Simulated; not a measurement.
# Ge2W2Sc2, PBEsol: a self-consistent calculation at fixed positions

Program: an electronic-structure code (development build), plane waves with its own PAW datasets. The cell is a known structure type with other elements put in, at an estimated volume. It was generated, and needn't be a real material.

## Input

Lengths are in Å, energies in eV and positions fractional. Keys for the starting density, mixing and convergence are left out.

```yaml
crystal:
  lattice:
    - [0.0, 3.8513661, 0.0]
    - [3.8513661, 0.0, 0.0]
    - [1.92568355, 1.92568355, -7.32091174]
  atoms:
    - { symbol: Ge, position: [0.1268, 0.1268, 0.7464] }
    - { symbol: Ge, position: [0.8732, 0.8732, 0.2536] }
    - { symbol: W, position: [0.5, 0.0, 0.0] }
    - { symbol: W, position: [0.0, 0.5, 0.0] }
    - { symbol: Sc, position: [0.3251, 0.3251, 0.3498] }
    - { symbol: Sc, position: [0.6749, 0.6749, 0.6502] }
kpoints:
  mp_grid: { grid: [5, 5, 3], shift: [0.5, 0.5, 0.0] }
magnetization:
  spin_polarized: false
scf:
  occupations: { method: fermi_dirac }
  lower_state_search: "off"
hamiltonian:
  pseudopotentials: { kind: paw }
  xc: pbesol
basis:
  ecutwfc: 420
```

## Result

- Free energy: -33245.6800 eV per cell, -5540.9467 eV per atom (its zero depends on the PAW datasets)
- Energy extrapolated to zero smearing: -33245.6108 eV per cell
- Valence electrons: 78
- k-points at the start of the run: 24
- Spin: not polarised

Electrons near each atom are the smooth valence density's integral over a sphere (radii in Å: Ge 1.40, W 1.40, Sc 1.40). The spheres may overlap, only waves up to 11 Å⁻¹ are summed, and the values aren't ionic charges.

| Atom | Electrons |
|---|---|
| Ge 1 | 13.38 |
| Ge 2 | 13.38 |
| W 3 | 12.61 |
| W 4 | 12.61 |
| Sc 5 | 9.55 |
| Sc 6 | 9.55 |

Long-wave Fourier components of the smooth valence density, as its integral over the cell times exp(-iG·r), in electrons:

| h k l | d, Å | Re | Im |
|---|---|---|---|
| 0 0 1 | 7.321 | 12.7 | 0.00 |
| 0 1 0 | 3.725 | 8.29 | 0.00 |
| 1 0 0 | 3.725 | 8.29 | 0.00 |
| 0 1 1 | 3.725 | 8.29 | 0.00 |
| 1 0 1 | 3.725 | 8.29 | 0.00 |
| 0 0 2 | 3.660 | -8.25 | 0.00 |
| 0 1 2 | 3.023 | -1.76 | 0.00 |
| 0 1 -1 | 3.023 | -1.76 | 0.00 |
| 1 0 2 | 3.023 | -1.76 | 0.00 |
| 1 0 -1 | 3.023 | -1.76 | 0.00 |
| 1 1 1 | 2.723 | 16.9 | 0.00 |
| 1 -1 0 | 2.723 | 16.9 | 0.00 |
| 1 1 0 | 2.552 | -18.6 | 0.00 |
| 1 1 2 | 2.552 | -18.6 | 0.00 |

This state isn't known to be the ground state.
